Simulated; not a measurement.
# PV, PBE0: a self-consistent calculation at fixed positions

Program: an electronic-structure code (development build), plane waves with its own PAW datasets. The cell is a known structure type with other elements put in, at an estimated volume. It was generated, and needn't be a real material.

## Input

Lengths are in Å, energies in eV and positions fractional. Keys for the starting density, mixing and convergence are left out.

```yaml
crystal:
  lattice:
    - [0.0, 2.488228, 2.488228]
    - [2.488228, 0.0, 2.488228]
    - [2.488228, 2.488228, 0.0]
  atoms:
    - { symbol: P, position: [0.5, 0.5, 0.5] }
    - { symbol: V, position: [0.0, 0.0, 0.0] }
kpoints:
  mp_grid: { grid: [4, 4, 4], shift: [0, 0, 0] }
magnetization:
  spin_polarized: false
scf:
  occupations: { method: fermi_dirac }
hamiltonian:
  pseudopotentials: { kind: paw }
  xc: pbe0
basis:
  ecutwfc: 420
```

## Result

The hybrid ran on the mesh above. Its free energy and density were then corrected to a 6×6×6 mesh, by adding the change that a PBE run showed between the two meshes.

- Free energy: -3668.0295 eV per cell, -1834.0148 eV per atom (its zero depends on the PAW datasets)
- Valence electrons: 18
- k-points at the start of the run: 8
- Spin: not polarised

Electrons near each atom are the smooth valence density's integral over a sphere (radii in Å: P 1.39, V 1.40). The spheres may overlap, only waves up to 11 Å⁻¹ are summed, and the values aren't ionic charges.

| Atom | Electrons |
|---|---|
| P 1 | 4.79 |
| V 2 | 12.17 |

Long-wave Fourier components of the smooth valence density, as the integral over the cell of the density times exp(-iG·r), in electrons:

| h k l | d, Å | Re | Im |
|---|---|---|---|
| 0 0 1 | 2.873 | 6.39 | 0.00 |
| 0 1 0 | 2.873 | 6.39 | 0.00 |
| 1 0 0 | 2.873 | 6.39 | 0.00 |
| 1 1 1 | 2.873 | 6.39 | 0.00 |
| 0 1 1 | 2.488 | 8.08 | 0.00 |
| 1 0 1 | 2.488 | 8.08 | 0.00 |
| 1 1 0 | 2.488 | 8.08 | 0.00 |
| 0 1 -1 | 1.759 | 4.81 | 0.00 |
| 1 0 -1 | 1.759 | 4.81 | 0.00 |
| 1 1 2 | 1.759 | 4.81 | 0.00 |
| 1 2 1 | 1.759 | 4.81 | 0.00 |
| 1 -1 0 | 1.759 | 4.81 | 0.00 |
| 2 1 1 | 1.759 | 4.81 | 0.00 |
| 0 1 2 | 1.500 | 3.96 | 0.00 |

This state isn't known to be the ground state.
